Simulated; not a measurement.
# KSbO2, r2SCAN: a self-consistent calculation at fixed positions

Program: an electronic-structure code (development build), plane waves with its own PAW datasets. The cell is a known structure type with other elements put in, then strained and with its atoms displaced. It was generated, and needn't be a real material.

## Input

Lengths are in Å, energies in eV and positions fractional. Keys for the starting density, mixing and convergence are left out.

```yaml
crystal:
  lattice:
    - [3.692234, -0.005754, 0.001053]
    - [-1.8511, 3.178601, -0.005593]
    - [-1.846004, 1.05159, 6.18259]
  atoms:
    - { symbol: K, position: [0.993603, 0.992911, 0.999673] }
    - { symbol: Sb, position: [0.503304, 0.490057, 0.506485] }
    - { symbol: O, position: [0.235209, 0.759955, 0.724645] }
    - { symbol: O, position: [0.776709, 0.251266, 0.290779] }
kpoints:
  mp_grid: { grid: [6, 6, 3], shift: [0.0, 0.0, 0.0] }
magnetization:
  spin_polarized: false
scf:
  occupations: { method: gaussian, width: 0.0239 }
  lower_state_search: "off"
hamiltonian:
  pseudopotentials: { kind: paw }
  xc: r2scan
basis:
  ecutwfc: 500
```

## Result

- Free energy: -9178.0692 eV per cell, -2294.5173 eV per atom (its zero depends on the PAW datasets)
- Energy extrapolated to zero smearing: -9178.0692 eV per cell
- Valence electrons: 36
- k-points at the start of the run: 56
- Spin: not polarised

Electrons near each atom are the smooth valence density's integral over a sphere (radii in Å: K 1.40, Sb 1.40, O 0.95). The spheres may overlap, only waves up to 11 Å⁻¹ are summed, and the values aren't ionic charges.

| Atom | Electrons |
|---|---|
| K 1 | 7.90 |
| Sb 2 | 12.65 |
| O 3 | 5.53 |
| O 4 | 5.53 |

Long-wave Fourier components of the smooth valence density, as the integral over the cell of the density times exp(-iG·r), in electrons:

| h k l | d, Å | Re | Im |
|---|---|---|---|
| 0 0 1 | 6.185 | -7.50 | 0.65 |
| 1 -1 -1 | 3.149 | -3.31 | 0.36 |
| 1 0 0 | 3.141 | -2.57 | 0.35 |
| 0 1 0 | 3.132 | -3.51 | -0.32 |
| 0 0 2 | 3.092 | 5.70 | 0.10 |
| 1 -1 0 | 3.024 | 4.87 | -0.73 |
| 1 0 -1 | 3.016 | 4.79 | 0.27 |
| 0 1 1 | 3.002 | 4.92 | 1.16 |
| 1 -1 -2 | 2.629 | 20.2 | 0.72 |
| 1 0 1 | 2.626 | 20.0 | -0.97 |
| 0 1 -1 | 2.624 | 20.2 | 1.09 |
| 1 -1 1 | 2.424 | -0.55 | 0.75 |
| 1 0 -2 | 2.419 | -1.17 | -0.17 |
| 0 1 2 | 2.409 | -0.48 | -0.04 |

This state isn't known to be the ground state.
